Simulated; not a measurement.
# Se8Hg2Y4, a composed functional: a self-consistent calculation at fixed positions

Program: an electronic-structure code (development build), plane waves with its own PAW datasets. The cell is a slab in vacuum. It was generated, and needn't be a real material.

## Input

Lengths are in Å, energies in eV and positions fractional. Keys for the starting density, mixing and convergence are left out.

```yaml
crystal:
  lattice:
    - [5.841952, 0.0, 0.0]
    - [2.680949, -6.657428, 0.0]
    - [0.0, 0.0, 18.934895]
  atoms:
    - { symbol: Se, position: [0.306293, 0.991044, 0.174122] }
    - { symbol: Se, position: [0.049037, 0.357218, 0.469341] }
    - { symbol: Se, position: [0.533602, 0.422734, 0.088357] }
    - { symbol: Se, position: [0.309841, 0.778863, 0.367217] }
    - { symbol: Se, position: [0.922417, 0.759349, 0.026239] }
    - { symbol: Se, position: [0.702035, 0.123883, 0.306487] }
    - { symbol: Se, position: [0.016855, 0.605174, 0.24924] }
    - { symbol: Se, position: [0.762626, 0.01929, 0.519493] }
    - { symbol: Hg, position: [0.965329, 0.104906, 0.063052] }
    - { symbol: Hg, position: [0.78696, 0.461397, 0.351175] }
    - { symbol: "Y", position: [0.689456, 0.657671, 0.15503] }
    - { symbol: "Y", position: [0.485973, 0.057799, 0.41393] }
    - { symbol: "Y", position: [0.384515, 0.304013, 0.202368] }
    - { symbol: "Y", position: [0.187757, 0.669991, 0.477816] }
kpoints:
  mp_grid: { grid: [4, 3, 1], shift: [0.5, 0.5, 0.0] }
magnetization:
  spin_polarized: false
scf:
  occupations: { method: gaussian, width: 0.2651 }
  lower_state_search: "off"
hamiltonian:
  pseudopotentials: { kind: paw }
  xc: { exchange: { rpbe: 0.82, b88: 0.18 }, correlation: pbe }
basis:
  ecutwfc: 420
```

## Result

- Free energy: -86913.0793 eV per cell, -6208.0771 eV per atom (its zero depends on the PAW datasets)
- Energy extrapolated to zero smearing: -86913.0597 eV per cell
- Valence electrons: 212
- k-points at the start of the run: 6
- Spin: not polarised

Electrons near each atom are the smooth valence density's integral over a sphere (radii in Å: Se 1.40, Hg 1.40, Y 1.40). The spheres may overlap, only waves up to 11 Å⁻¹ are summed, and the values aren't ionic charges.

| Atom | Electrons |
|---|---|
| Se 1 | 15.20 |
| Se 2 | 15.07 |
| Se 3 | 15.16 |
| Se 4 | 15.19 |
| Se 5 | 14.82 |
| Se 6 | 15.15 |
| Se 7 | 15.21 |
| Se 8 | 15.06 |
| Hg 9 | 18.46 |
| Hg 10 | 18.50 |
| Y 11 | 9.06 |
| Y 12 | 9.05 |
| Y 13 | 9.14 |
| Y 14 | 8.95 |

Long-wave Fourier components of the smooth valence density, as its integral over the cell times exp(-iG·r), in electrons:

| h k l | d, Å | Re | Im |
|---|---|---|---|
| 0 0 1 | 18.935 | -15.0 | -118 |
| 0 0 2 | 9.467 | 23.1 | -2.68 |
| 0 1 0 | 6.657 | 2.75 | -3.05 |
| 0 0 3 | 6.312 | -4.39 | -40.3 |
| 0 1 1 | 6.280 | -0.30 | 14.0 |
| 0 1 -1 | 6.280 | 4.59 | -3.26 |
| 0 1 2 | 5.446 | 8.85 | -13.1 |
| 0 1 -2 | 5.446 | 19.2 | 11.1 |
| 1 0 0 | 5.419 | 19.2 | 19.2 |
| 1 1 0 | 5.277 | 7.53 | 9.43 |
| 1 0 1 | 5.210 | 6.07 | 4.89 |
| 1 0 -1 | 5.210 | -1.83 | -2.06 |
| 1 1 1 | 5.083 | 6.76 | -2.53 |
| 1 1 -1 | 5.083 | 21.9 | -1.23 |

This state isn't known to be the ground state.
